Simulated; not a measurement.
# HoSi2, ωPBEh: a self-consistent calculation at fixed positions

Program: an electronic-structure code (development build), plane waves with its own PAW datasets. The cell is a known structure type with other elements put in, at an estimated volume. It was generated, and needn't be a real material.

## Input

Lengths are in Å, energies in eV and positions fractional. Keys for the starting density, mixing and convergence are left out.

```yaml
crystal:
  lattice:
    - [1.90368, 3.297269, 0.0]
    - [-1.90368, 3.297269, 0.0]
    - [0.0, 0.0, 4.137513]
  atoms:
    - { symbol: Ho, position: [0.0, 0.0, 0.0] }
    - { symbol: Si, position: [0.3333, 0.3334, 0.5] }
    - { symbol: Si, position: [0.6666, 0.6667, 0.5] }
kpoints:
  mp_grid: { grid: [3, 3, 3], shift: [0, 0, 0] }
magnetization:
  spin_polarized: false
scf:
  occupations: { method: cold, width: 0.0253 }
hamiltonian:
  pseudopotentials: { kind: paw }
  xc: wpbeh
basis:
  ecutwfc: 420
```

## Result

The hybrid ran on the mesh above. Its free energy and density were then corrected to a 6×6×4 mesh, by adding the change that a PBE run showed between the two meshes.

- Free energy: -12582.1938 eV per cell, -4194.0646 eV per atom (its zero depends on the PAW datasets)
- Valence electrons: 29
- Spin: not polarised

Electrons near each atom are the smooth valence density's integral over a sphere (radii in Å: Ho 1.40, Si 1.40). The spheres may overlap, only waves up to 11 Å⁻¹ are summed, and the values aren't ionic charges.

| Atom | Electrons |
|---|---|
| Ho 1 | 18.95 |
| Si 2 | 4.00 |
| Si 3 | 4.00 |

Long-wave Fourier components of the smooth valence density, as its integral over the cell times exp(-iG·r), in electrons:

| h k l | d, Å | Re | Im |
|---|---|---|---|
| 0 0 1 | 4.138 | 12.0 | 0.00 |
| 0 1 0 | 3.297 | 12.9 | 0.00 |
| 1 0 0 | 3.297 | 12.9 | 0.00 |
| 1 1 0 | 3.297 | 12.9 | 0.00 |
| 0 1 1 | 2.579 | 12.6 | 0.00 |
| 0 1 -1 | 2.579 | 12.6 | 0.00 |
| 1 0 1 | 2.579 | 12.6 | 0.00 |
| 1 0 -1 | 2.579 | 12.6 | 0.00 |
| 1 1 1 | 2.579 | 12.6 | 0.00 |
| 1 1 -1 | 2.579 | 12.6 | 0.00 |
| 0 0 2 | 2.069 | 9.85 | 0.00 |
| 1 -1 0 | 1.904 | 8.61 | 0.00 |
| 1 2 0 | 1.904 | 8.61 | 0.00 |
| 2 1 0 | 1.904 | 8.57 | 0.00 |

A later search on this cell and these settings reached a state 221 meV per atom lower, so the state above isn't the ground state.
